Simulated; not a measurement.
# Se4Te2, PBE: a self-consistent calculation at fixed positions

Program: an electronic-structure code (development build), plane waves with its own PAW datasets. The cell is a known structure type with other elements put in, then strained and with its atoms displaced. It was generated, and needn't be a real material.

## Input

Lengths are in Å, energies in eV and positions fractional. Keys for the starting density, mixing and convergence are left out.

```yaml
crystal:
  lattice:
    - [4.134948, -0.035733, 0.049223]
    - [-0.035733, 4.126204, 0.121465]
    - [0.100574, 0.248179, 8.610614]
  atoms:
    - { symbol: Se, position: [0.987313, 0.000367, 0.00645] }
    - { symbol: Se, position: [0.512992, 0.499773, 0.004641] }
    - { symbol: Se, position: [0.503956, 0.000238, 0.623396] }
    - { symbol: Se, position: [0.992224, 0.489827, 0.371563] }
    - { symbol: Te, position: [0.487882, 0.004313, 0.269896] }
    - { symbol: Te, position: [0.006378, 0.479342, 0.730244] }
kpoints:
  mp_grid: { grid: [4, 5, 2], shift: [0.5, 0.0, 0.5] }
magnetization:
  spin_polarized: false
scf:
  occupations: { method: fermi_dirac }
  lower_state_search: "off"
hamiltonian:
  pseudopotentials: { kind: paw }
  xc: pbe
basis:
  ecutwfc: 420
```

## Result

- Free energy: -35834.4532 eV per cell, -5972.4089 eV per atom (its zero depends on the PAW datasets)
- Energy extrapolated to zero smearing: -35834.3864 eV per cell
- Valence electrons: 96
- k-points at the start of the run: 20
- Spin: not polarised

Electrons near each atom are the smooth valence density's integral over a sphere (radii in Å: Se 1.40, Te 1.40). The spheres may overlap, only waves up to 11 Å⁻¹ are summed, and the values aren't ionic charges.

| Atom | Electrons |
|---|---|
| Se 1 | 14.79 |
| Se 2 | 14.79 |
| Se 3 | 14.76 |
| Se 4 | 14.78 |
| Te 5 | 13.84 |
| Te 6 | 13.83 |

Long-wave Fourier components of the smooth valence density, as its integral over the cell times exp(-iG·r), in electrons:

| h k l | d, Å | Re | Im |
|---|---|---|---|
| 0 0 1 | 8.598 | 5.27 | -1.38 |
| 0 0 2 | 4.299 | 2.52 | -1.79 |
| 1 0 0 | 4.134 | 0.03 | 1.65 |
| 0 1 0 | 4.120 | 0.10 | -2.69 |
| 0 1 1 | 3.804 | 0.24 | -3.69 |
| 1 0 1 | 3.761 | 0.18 | 5.63 |
| 1 0 -1 | 3.691 | 0.38 | -2.54 |
| 0 1 -1 | 3.634 | -0.85 | 4.87 |
| 0 1 2 | 3.066 | 1.05 | -16.1 |
| 1 0 2 | 3.017 | -0.78 | 19.6 |
| 1 -1 0 | 2.945 | -18.1 | 1.00 |
| 1 0 -2 | 2.944 | -0.66 | -13.9 |
| 1 1 0 | 2.892 | -17.9 | -2.19 |
| 0 1 -2 | 2.891 | 0.15 | 18.3 |

This state isn't known to be the ground state.
